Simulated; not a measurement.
# ZrF6Cs2, a composed functional: a self-consistent calculation at fixed positions

Program: an electronic-structure code (development build), plane waves with its own PAW datasets. The cell is strained, with displaced atoms. It was generated, and needn't be a real material.

## Input

Lengths are in Å, energies in eV and positions fractional. Keys for the starting density, mixing and convergence are left out.

```yaml
crystal:
  lattice:
    - [3.260413, 5.64629, 0.001958]
    - [-3.261063, 5.646666, 0.002697]
    - [-0.000578, 0.002101, 5.098229]
  atoms:
    - { symbol: Zr, position: [0.994654, 0.995916, 0.00883] }
    - { symbol: F, position: [0.161602, 0.673271, 0.211083] }
    - { symbol: F, position: [0.170407, 0.152405, 0.18904] }
    - { symbol: F, position: [0.69457, 0.154525, 0.19699] }
    - { symbol: F, position: [0.848245, 0.320131, 0.80247] }
    - { symbol: F, position: [0.31275, 0.860192, 0.792081] }
    - { symbol: F, position: [0.847743, 0.835495, 0.805032] }
    - { symbol: Cs, position: [0.330713, 0.340237, 0.683033] }
    - { symbol: Cs, position: [0.674662, 0.660407, 0.315096] }
kpoints:
  mp_grid: { grid: [2, 2, 3], shift: [0, 0, 0] }
magnetization:
  spin_polarized: false
scf:
  occupations: { method: fermi_dirac }
hamiltonian:
  pseudopotentials: { kind: paw }
  xc:
    exchange: pbe
    correlation: pbe
    exx: { coeff: 0.15, omega: 0.146 }
basis:
  ecutwfc: 420
```

## Result

The hybrid ran on the mesh above. Its free energy and density were then corrected to a 3×3×4 mesh, by adding the change that a PBE run showed between the two meshes.

- Free energy: -20396.0484 eV per cell, -2266.2276 eV per atom (its zero depends on the PAW datasets)
- Valence electrons: 72
- k-points at the start of the run: 8
- Spin: not polarised

Electrons near each atom are the smooth valence density's integral over a sphere (radii in Å: Zr 1.40, F 0.96, Cs 1.40). The spheres may overlap, only waves up to 11 Å⁻¹ are summed, and the values aren't ionic charges.

| Atom | Electrons |
|---|---|
| Zr 1 | 10.23 |
| F 2 | 6.72 |
| F 3 | 6.72 |
| F 4 | 6.76 |
| F 5 | 6.72 |
| F 6 | 6.72 |
| F 7 | 6.74 |
| Cs 8 | 6.69 |
| Cs 9 | 6.69 |

Long-wave Fourier components of the smooth valence density, as its integral over the cell times exp(-iG·r), in electrons:

| h k l | d, Å | Re | Im |
|---|---|---|---|
| 0 1 0 | 5.648 | 11.6 | 0.03 |
| 1 0 0 | 5.647 | 12.7 | -0.19 |
| 1 1 0 | 5.646 | 10.8 | 0.12 |
| 0 0 1 | 5.098 | 16.2 | -0.39 |
| 1 1 1 | 3.786 | 13.4 | -0.91 |
| 0 1 1 | 3.785 | 10.4 | -0.69 |
| 1 0 1 | 3.785 | 10.2 | 0.69 |
| 1 0 -1 | 3.784 | 13.2 | 0.71 |
| 0 1 -1 | 3.783 | 13.6 | -0.85 |
| 1 1 -1 | 3.783 | 7.82 | 0.78 |
| 1 -1 0 | 3.261 | 2.17 | -0.82 |
| 1 2 0 | 3.260 | 1.64 | -1.29 |
| 2 1 0 | 3.260 | 1.98 | 1.77 |
| 0 2 0 | 2.824 | -10.6 | -0.04 |

This state isn't known to be the ground state.
